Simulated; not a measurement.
# Ag3Ca3As3, HSE06: a self-consistent calculation at fixed positions

Program: an electronic-structure code (development build), plane waves with its own PAW datasets. The cell is strained, with displaced atoms. It was generated, and needn't be a real material.

## Input

Lengths are in Å, energies in eV and positions fractional. Keys for the starting density, mixing and convergence are left out.

```yaml
crystal:
  lattice:
    - [7.046775, -0.016571, -0.010051]
    - [-3.537738, 6.132317, 0.020554]
    - [-0.005958, 0.010628, 4.172444]
  atoms:
    - { symbol: Ag, position: [0.19135, 0.985752, 0.93708] }
    - { symbol: Ag, position: [0.771704, 0.748236, 0.039397] }
    - { symbol: Ag, position: [0.03829, 0.285219, 0.957506] }
    - { symbol: Ca, position: [0.557106, 0.987761, 0.485609] }
    - { symbol: Ca, position: [0.403453, 0.355818, 0.52818] }
    - { symbol: Ca, position: [0.049651, 0.638199, 0.479666] }
    - { symbol: As, position: [0.248896, 0.624626, 0.010472] }
    - { symbol: As, position: [0.708737, 0.358913, 0.006291] }
    - { symbol: As, position: [0.914126, 0.970583, 0.61731] }
kpoints:
  mp_grid: { grid: [2, 2, 3], shift: [0, 0, 0] }
magnetization:
  spin_polarized: false
scf:
  occupations: { method: fermi_dirac }
hamiltonian:
  pseudopotentials: { kind: paw }
  xc: hse06
basis:
  ecutwfc: 420
```

## Result

The hybrid ran on the mesh above. Its free energy and density were then corrected to a 3×3×4 mesh, by adding the change that a PBE run showed between the two meshes.

- Free energy: -42807.9120 eV per cell, -4756.4347 eV per atom (its zero depends on the PAW datasets)
- Valence electrons: 132
- k-points at the start of the run: 8
- Spin: not polarised

Electrons near each atom are the smooth valence density's integral over a sphere (radii in Å: Ag 1.40, Ca 1.40, As 1.40). The spheres may overlap, only waves up to 11 Å⁻¹ are summed, and the values aren't ionic charges.

| Atom | Electrons |
|---|---|
| Ag 1 | 18.36 |
| Ag 2 | 18.42 |
| Ag 3 | 18.62 |
| Ca 4 | 8.51 |
| Ca 5 | 8.46 |
| Ca 6 | 8.79 |
| As 7 | 14.73 |
| As 8 | 14.19 |
| As 9 | 14.70 |

Long-wave Fourier components of the smooth valence density, as the integral over the cell of the density times exp(-iG·r), in electrons:

| h k l | d, Å | Re | Im |
|---|---|---|---|
| 0 1 0 | 6.124 | 5.92 | 3.97 |
| 1 -1 0 | 6.120 | 10.3 | -1.95 |
| 1 0 0 | 6.096 | 26.5 | -0.96 |
| 0 0 1 | 4.172 | 37.6 | 12.7 |
| 1 -2 0 | 3.540 | 13.3 | -12.5 |
| 1 1 0 | 3.525 | 4.35 | 1.49 |
| 2 -1 0 | 3.523 | 13.9 | 23.2 |
| 0 1 1 | 3.456 | -4.74 | 10.8 |
| 1 -1 -1 | 3.455 | 1.48 | -10.7 |
| 1 0 1 | 3.443 | 20.1 | 7.09 |
| 1 0 -1 | 3.443 | 8.72 | -13.5 |
| 0 1 -1 | 3.440 | -18.3 | -12.9 |
| 1 -1 1 | 3.439 | -1.10 | 5.68 |
| 0 2 0 | 3.062 | -1.12 | 11.6 |

This state isn't known to be the ground state.
